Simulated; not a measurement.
# Bi2O9SrTa2, r2SCAN: a self-consistent calculation at fixed positions

Program: an electronic-structure code (development build), plane waves with its own PAW datasets. The cell is strained, with displaced atoms. It was generated, and needn't be a real material.

## Input

Lengths are in Å, energies in eV and positions fractional. Keys for the starting density, mixing and convergence are left out.

```yaml
crystal:
  lattice:
    - [-2.05080596, 1.83813536, 12.91554313]
    - [1.88361015, -2.02186872, 12.91812617]
    - [2.09047716, 2.06153992, -12.94424096]
  atoms:
    - { symbol: Bi, position: [0.2045245, 0.19609821, 0.99417594] }
    - { symbol: Bi, position: [0.80415137, 0.81154212, 0.02319125] }
    - { symbol: O, position: [0.52512142, 0.50984181, 0.03821179] }
    - { symbol: O, position: [0.3435772, 0.3481526, 0.99334849] }
    - { symbol: O, position: [0.65848826, 0.67015094, 0.02460889] }
    - { symbol: Sr, position: [0.00086532, 0.00983397, 0.0006066] }
    - { symbol: O, position: [0.76261318, 0.24237438, 0.50689758] }
    - { symbol: O, position: [0.24811087, 0.75232985, 0.49782524] }
    - { symbol: O, position: [0.58152581, 0.06660508, 0.49278779] }
    - { symbol: O, position: [0.07348056, 0.56923429, 0.49037943] }
    - { symbol: O, position: [0.44035736, 0.93280063, 0.51669135] }
    - { symbol: O, position: [0.91615351, 0.42008549, 0.48725943] }
    - { symbol: Ta, position: [0.42335512, 0.41909937, 0.02049239] }
    - { symbol: Ta, position: [0.5808451, 0.59195842, 0.99670235] }
kpoints:
  mp_grid: { grid: [5, 5, 6], shift: [0.5, 0.5, 0.5] }
magnetization:
  spin_polarized: false
scf:
  occupations: { method: cold, width: 0.033 }
  lower_state_search: "off"
hamiltonian:
  pseudopotentials: { kind: paw }
  xc: r2scan
basis:
  ecutwfc: 500
```

## Result

- Free energy: -53391.6137 eV per cell, -3813.6867 eV per atom (its zero depends on the PAW datasets)
- Energy extrapolated to zero smearing: -53391.6136 eV per cell
- Valence electrons: 120
- k-points at the start of the run: 75
- Spin: not polarised

Electrons near each atom are the smooth valence density's integral over a sphere (radii in Å: Bi 1.40, O 0.95, Sr 1.40, Ta 1.40). The spheres may overlap, only waves up to 11 Å⁻¹ are summed, and the values aren't ionic charges.

| Atom | Electrons |
|---|---|
| Bi 1 | 12.54 |
| Bi 2 | 12.56 |
| O 3 | 5.67 |
| O 4 | 6.04 |
| O 5 | 5.94 |
| Sr 6 | 8.02 |
| O 7 | 5.70 |
| O 8 | 5.70 |
| O 9 | 5.82 |
| O 10 | 5.84 |
| O 11 | 5.77 |
| O 12 | 5.83 |
| Ta 13 | 12.76 |
| Ta 14 | 12.54 |

Long-wave Fourier components of the smooth valence density, as the integral over the cell of the density times exp(-iG·r), in electrons:

| h k l | d, Å | Re | Im |
|---|---|---|---|
| 1 1 -1 | 12.915 | 0.86 | -0.70 |
| 2 2 -2 | 6.457 | 5.60 | -0.44 |
| 3 3 -3 | 4.305 | -23.6 | -0.05 |
| 1 0 -1 | 3.935 | -15.5 | -1.23 |
| 0 1 0 | 3.920 | -11.2 | 0.31 |
| 0 1 -1 | 3.863 | -13.9 | -2.02 |
| 1 0 0 | 3.847 | -12.9 | 1.78 |
| 2 1 -2 | 3.625 | -1.75 | -0.84 |
| 1 2 -1 | 3.590 | -3.14 | -0.98 |
| 1 2 -2 | 3.571 | -0.31 | -2.19 |
| 2 1 -1 | 3.533 | -4.36 | 0.76 |
| 4 4 -4 | 3.229 | -8.92 | -0.07 |
| 3 2 -3 | 3.169 | 29.4 | 0.48 |
| 2 3 -3 | 3.134 | 28.3 | -0.93 |

This state isn't known to be the ground state.
